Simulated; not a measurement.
# Ba2Zn2Se2O2, a composed functional: a self-consistent calculation at fixed positions

Program: an electronic-structure code (development build), plane waves with its own PAW datasets. The cell is a known structure type with other elements put in, at an estimated volume. It was generated, and needn't be a real material.

## Input

Lengths are in Å, energies in eV and positions fractional. Keys for the starting density, mixing and convergence are left out.

```yaml
crystal:
  lattice:
    - [4.022156, 0.0, 0.0]
    - [2.011078, -6.524799, 0.0]
    - [0.0, 0.0, -6.210541]
  atoms:
    - { symbol: Ba, position: [0.39205, 0.2159, 0.75] }
    - { symbol: Ba, position: [0.60795, 0.7841, 0.25] }
    - { symbol: Zn, position: [0.09778, 0.80444, 0.75] }
    - { symbol: Zn, position: [0.90222, 0.19556, 0.25] }
    - { symbol: Se, position: [0.69394, 0.61212, 0.75] }
    - { symbol: Se, position: [0.30606, 0.38788, 0.25] }
    - { symbol: O, position: [0.0, 0.0, 0.0] }
    - { symbol: O, position: [0.0, 0.0, 0.5] }
kpoints:
  mp_grid: { grid: [5, 3, 3], shift: [0.5, 0.5, 0.0] }
magnetization:
  spin_polarized: false
scf:
  occupations: { method: fermi_dirac }
  lower_state_search: "off"
hamiltonian:
  pseudopotentials: { kind: paw }
  xc: { exchange: r2scan, correlation: pbe }
basis:
  ecutwfc: 500
```

## Result

- Free energy: -30681.3909 eV per cell, -3835.1739 eV per atom (its zero depends on the PAW datasets)
- Energy extrapolated to zero smearing: -30681.3909 eV per cell
- Valence electrons: 88
- k-points at the start of the run: 16
- Spin: not polarised

Electrons near each atom are the smooth valence density's integral over a sphere (radii in Å: Ba 1.40, Zn 1.40, Se 1.40, O 0.95). The spheres may overlap, only waves up to 11 Å⁻¹ are summed, and the values aren't ionic charges.

| Atom | Electrons |
|---|---|
| Ba 1 | 7.38 |
| Ba 2 | 7.38 |
| Zn 3 | 11.59 |
| Zn 4 | 11.59 |
| Se 5 | 15.25 |
| Se 6 | 15.25 |
| O 7 | 5.68 |
| O 8 | 5.68 |

Long-wave Fourier components of the smooth valence density, as its integral over the cell times exp(-iG·r), in electrons:

| h k l | d, Å | Re | Im |
|---|---|---|---|
| 0 1 0 | 6.525 | -0.29 | 0.00 |
| 0 1 1 | 4.498 | -24.7 | 0.00 |
| 0 1 -1 | 4.498 | 24.7 | 0.00 |
| 1 0 0 | 3.844 | 9.36 | 0.00 |
| 1 1 0 | 3.844 | 9.36 | 0.00 |
| 1 0 1 | 3.268 | -6.67 | 0.00 |
| 1 0 -1 | 3.268 | 6.67 | 0.00 |
| 1 1 1 | 3.268 | 6.67 | 0.00 |
| 1 1 -1 | 3.268 | -6.67 | 0.00 |
| 0 2 0 | 3.262 | -7.43 | 0.00 |
| 0 0 2 | 3.105 | -37.2 | 0.00 |
| 1 2 0 | 2.953 | 26.5 | 0.00 |
| 1 -1 0 | 2.953 | 26.5 | 0.00 |
| 0 2 1 | 2.888 | 13.4 | 0.00 |

This state isn't known to be the ground state.
